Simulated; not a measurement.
# Te4Ni6K2, a composed functional: a self-consistent calculation at fixed positions

Program: an electronic-structure code (development build), plane waves with its own PAW datasets. The cell is a known structure type with other elements put in, at an estimated volume. It was generated, and needn't be a real material.

## Input

Lengths are in Å, energies in eV and positions fractional. Keys for the starting density, mixing and convergence are left out.

```yaml
crystal:
  lattice:
    - [0.0, 4.246954, 0.0]
    - [8.136369, -2.123477, 0.0]
    - [3.189508, 0.0, -7.950171]
  atoms:
    - { symbol: Te, position: [0.5213, 0.0426, 0.7577] }
    - { symbol: Te, position: [0.4787, 0.9574, 0.2423] }
    - { symbol: Ni, position: [0.5843, 0.1686, 0.3976] }
    - { symbol: Ni, position: [0.4157, 0.8314, 0.6024] }
    - { symbol: Te, position: [0.7983, 0.5966, 0.6939] }
    - { symbol: Te, position: [0.2017, 0.4034, 0.3061] }
    - { symbol: K, position: [0.1336, 0.2672, 0.9554] }
    - { symbol: K, position: [0.8664, 0.7328, 0.0446] }
    - { symbol: Ni, position: [0.9304, 0.8608, 0.4136] }
    - { symbol: Ni, position: [0.0696, 0.1392, 0.5864] }
    - { symbol: Ni, position: [0.6959, 0.3918, 0.5289] }
    - { symbol: Ni, position: [0.3041, 0.6082, 0.4711] }
kpoints:
  mp_grid: { grid: [5, 3, 3], shift: [0.0, 0.5, 0.5] }
magnetization:
  spin_polarized: false
scf:
  occupations: { method: methfessel_paxton, width: 0.2546 }
  lower_state_search: "off"
hamiltonian:
  pseudopotentials: { kind: paw }
  xc: { exchange: r2scan, correlation: pbe }
basis:
  ecutwfc: 500
```

## Result

- Free energy: -66133.5076 eV per cell, -5511.1256 eV per atom (its zero depends on the PAW datasets)
- Energy extrapolated to zero smearing: -66133.4931 eV per cell
- Valence electrons: 190
- k-points at the start of the run: 23
- Spin: not polarised

Electrons near each atom are the smooth valence density's integral over a sphere (radii in Å: Te 1.40, Ni 1.38, K 1.40). The spheres may overlap, only waves up to 11 Å⁻¹ are summed, and the values aren't ionic charges.

| Atom | Electrons |
|---|---|
| Te 1 | 14.25 |
| Te 2 | 14.25 |
| Ni 3 | 17.58 |
| Ni 4 | 17.58 |
| Te 5 | 14.19 |
| Te 6 | 14.19 |
| K 7 | 7.85 |
| K 8 | 7.85 |
| Ni 9 | 17.59 |
| Ni 10 | 17.59 |
| Ni 11 | 17.48 |
| Ni 12 | 17.48 |

Long-wave Fourier components of the smooth valence density, as its integral over the cell times exp(-iG·r), in electrons:

| h k l | d, Å | Re | Im |
|---|---|---|---|
| 0 0 1 | 7.950 | -84.2 | 0.00 |
| 0 1 0 | 7.551 | 14.6 | 0.00 |
| 0 1 1 | 6.908 | -2.04 | 0.00 |
| 0 1 -1 | 4.675 | 4.81 | 0.00 |
| 0 1 2 | 4.225 | -4.05 | 0.00 |
| 1 0 0 | 4.088 | -16.7 | 0.00 |
| 1 -1 0 | 4.088 | -16.7 | 0.00 |
| 0 2 1 | 4.044 | 23.5 | 0.00 |
| 0 0 2 | 3.975 | 20.9 | 0.00 |
| 1 0 1 | 3.795 | 1.53 | 0.00 |
| 1 -1 -1 | 3.795 | 1.53 | 0.00 |
| 0 2 0 | 3.776 | 0.73 | 0.00 |
| 1 0 -1 | 3.495 | 20.2 | 0.00 |
| 1 -1 1 | 3.495 | 20.2 | 0.00 |

This state isn't known to be the ground state.
